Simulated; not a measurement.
# Cu2O6V2, PBE: a self-consistent calculation at fixed positions

Program: an electronic-structure code (development build), plane waves with its own PAW datasets. The cell is strained, with displaced atoms. It was generated, and needn't be a real material.

## Input

Lengths are in Å, energies in eV and positions fractional. Keys for the starting density, mixing and convergence are left out.

```yaml
crystal:
  lattice:
    - [2.448133, 4.249228, -0.026979]
    - [-2.468094, 4.260752, -0.019061]
    - [-0.000832, -2.86179, 4.686056]
  atoms:
    - { symbol: Cu, position: [0.131111, 0.149928, 0.413674] }
    - { symbol: Cu, position: [0.871754, 0.864428, 0.583767] }
    - { symbol: O, position: [0.434442, 0.724176, 0.237032] }
    - { symbol: O, position: [0.064247, 0.441185, 0.228452] }
    - { symbol: O, position: [0.711776, 0.07475, 0.236618] }
    - { symbol: O, position: [0.543479, 0.297413, 0.774496] }
    - { symbol: O, position: [0.921646, 0.550735, 0.769836] }
    - { symbol: O, position: [0.281121, 0.927692, 0.778049] }
    - { symbol: V, position: [0.354429, 0.362424, 0.064353] }
    - { symbol: V, position: [0.648664, 0.644198, 0.934759] }
kpoints:
  mp_grid: { grid: [5, 5, 4], shift: [0.0, 0.0, 0.5] }
magnetization:
  spin_polarized: false
scf:
  occupations: { method: fermi_dirac, width: 0.1312 }
hamiltonian:
  pseudopotentials: { kind: paw }
  xc: pbe
basis:
  ecutwfc: 420
```

## Result

- Free energy: -22481.7522 eV per cell, -2248.1752 eV per atom (its zero depends on the PAW datasets)
- Energy extrapolated to zero smearing: -22481.7101 eV per cell
- Valence electrons: 100
- k-points at the start of the run: 50
- Spin: not polarised

Electrons near each atom are the smooth valence density's integral over a sphere (radii in Å: Cu 1.40, O 0.95, V 1.40). The spheres may overlap, only waves up to 11 Å⁻¹ are summed, and the values aren't ionic charges.

| Atom | Electrons |
|---|---|
| Cu 1 | 18.86 |
| Cu 2 | 18.74 |
| O 3 | 5.74 |
| O 4 | 5.74 |
| O 5 | 5.74 |
| O 6 | 5.76 |
| O 7 | 5.77 |
| O 8 | 5.76 |
| V 9 | 13.93 |
| V 10 | 14.22 |

Long-wave Fourier components of the smooth valence density, as its integral over the cell times exp(-iG·r), in electrons:

| h k l | d, Å | Re | Im |
|---|---|---|---|
| 0 0 1 | 4.670 | -5.73 | -0.30 |
| 1 1 -1 | 4.083 | 5.69 | -1.27 |
| 0 1 0 | 4.078 | 4.97 | -0.81 |
| 1 0 0 | 4.056 | 7.78 | -0.41 |
| 0 1 -1 | 3.648 | -11.5 | 0.89 |
| 1 0 -1 | 3.646 | -13.4 | -0.04 |
| 1 1 0 | 3.619 | -10.7 | -0.27 |
| 1 1 -2 | 2.719 | -38.1 | 2.13 |
| 0 1 1 | 2.704 | -38.1 | 0.42 |
| 1 0 1 | 2.692 | -38.2 | -0.33 |
| 1 2 -1 | 2.462 | 29.3 | -3.79 |
| 1 -1 0 | 2.458 | 29.1 | 0.73 |
| 2 1 -1 | 2.452 | 28.8 | -3.67 |
| 1 0 -2 | 2.348 | -4.22 | 0.98 |

This state isn't known to be the ground state.
